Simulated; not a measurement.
# Ta2O5, r2SCAN with spin-orbit coupling: a self-consistent calculation at fixed positions

Program: an electronic-structure code (development build), plane waves with its own PAW datasets. The cell is strained, with displaced atoms. It was generated, and needn't be a real material.

## Input

Lengths are in Å, energies in eV and positions fractional. Keys for the starting density, mixing and convergence are left out.

```yaml
crystal:
  lattice:
    - [2.6540465, 2.42975209, -0.05475806]
    - [2.62891941, -2.40181183, -0.00153173]
    - [1.90833409, 0.07276002, -5.62224667]
  atoms:
    - { symbol: Ta, position: [0.19368848, 0.28413601, 0.7203634] }
    - { symbol: Ta, position: [0.76804766, 0.73953713, 0.28207756] }
    - { symbol: O, position: [0.31400962, 0.07292442, 0.07700355] }
    - { symbol: O, position: [0.99350717, 0.65247972, 0.91743347] }
    - { symbol: O, position: [0.76938648, 0.43994599, 0.69973137] }
    - { symbol: O, position: [0.55478013, 0.23533751, 0.32327264] }
    - { symbol: O, position: [0.17858098, 0.81190037, 0.490319] }
kpoints:
  mp_grid: { grid: [5, 5, 3], shift: [0.5, 0.0, 0.0] }
magnetization:
  noncollinear: true
  spin_orbit: true
scf:
  occupations: { method: fermi_dirac, width: 0.0222 }
hamiltonian:
  pseudopotentials: { kind: paw_fr }
  xc: r2scan
basis:
  ecutwfc: 500
```

## Result

- Free energy: -22682.6303 eV per cell, -3240.3758 eV per atom (its zero depends on the PAW datasets)
- Energy extrapolated to zero smearing: -22682.6303 eV per cell
- Valence electrons: 56
- k-points at the start of the run: 38
- Spin: spinor wavefunctions, with every site's spin moment under 0.01 μB

Electrons near each atom are the smooth valence density's integral over a sphere (radii in Å: Ta 1.40, O 0.95). The spheres may overlap, only waves up to 11 Å⁻¹ are summed, and the values aren't ionic charges.

| Atom | Electrons |
|---|---|
| Ta 1 | 12.50 |
| Ta 2 | 11.36 |
| O 3 | 5.65 |
| O 4 | 5.81 |
| O 5 | 6.15 |
| O 6 | 5.89 |
| O 7 | 5.84 |

Long-wave Fourier components of the smooth valence density, as its integral over the cell times exp(-iG·r), in electrons:

| h k l | d, Å | Re | Im |
|---|---|---|---|
| 0 0 1 | 5.601 | -3.73 | 0.17 |
| 1 0 0 | 3.474 | 4.51 | -1.90 |
| 0 1 0 | 3.464 | -2.77 | -0.18 |
| 1 0 1 | 3.345 | 9.67 | 7.56 |
| 0 1 1 | 3.277 | 9.54 | -9.38 |
| 0 0 2 | 2.800 | -8.05 | 1.78 |
| 0 1 -1 | 2.699 | -5.41 | 7.74 |
| 1 0 -1 | 2.671 | -4.41 | -9.65 |
| 1 1 1 | 2.623 | -2.33 | -0.31 |
| 1 0 2 | 2.503 | -2.82 | -8.67 |
| 1 1 0 | 2.492 | -9.40 | 0.33 |
| 0 1 2 | 2.450 | 0.07 | 5.94 |
| 1 -1 0 | 2.415 | 1.02 | -14.9 |
| 1 1 2 | 2.273 | -1.78 | 2.30 |

This state isn't known to be the ground state.
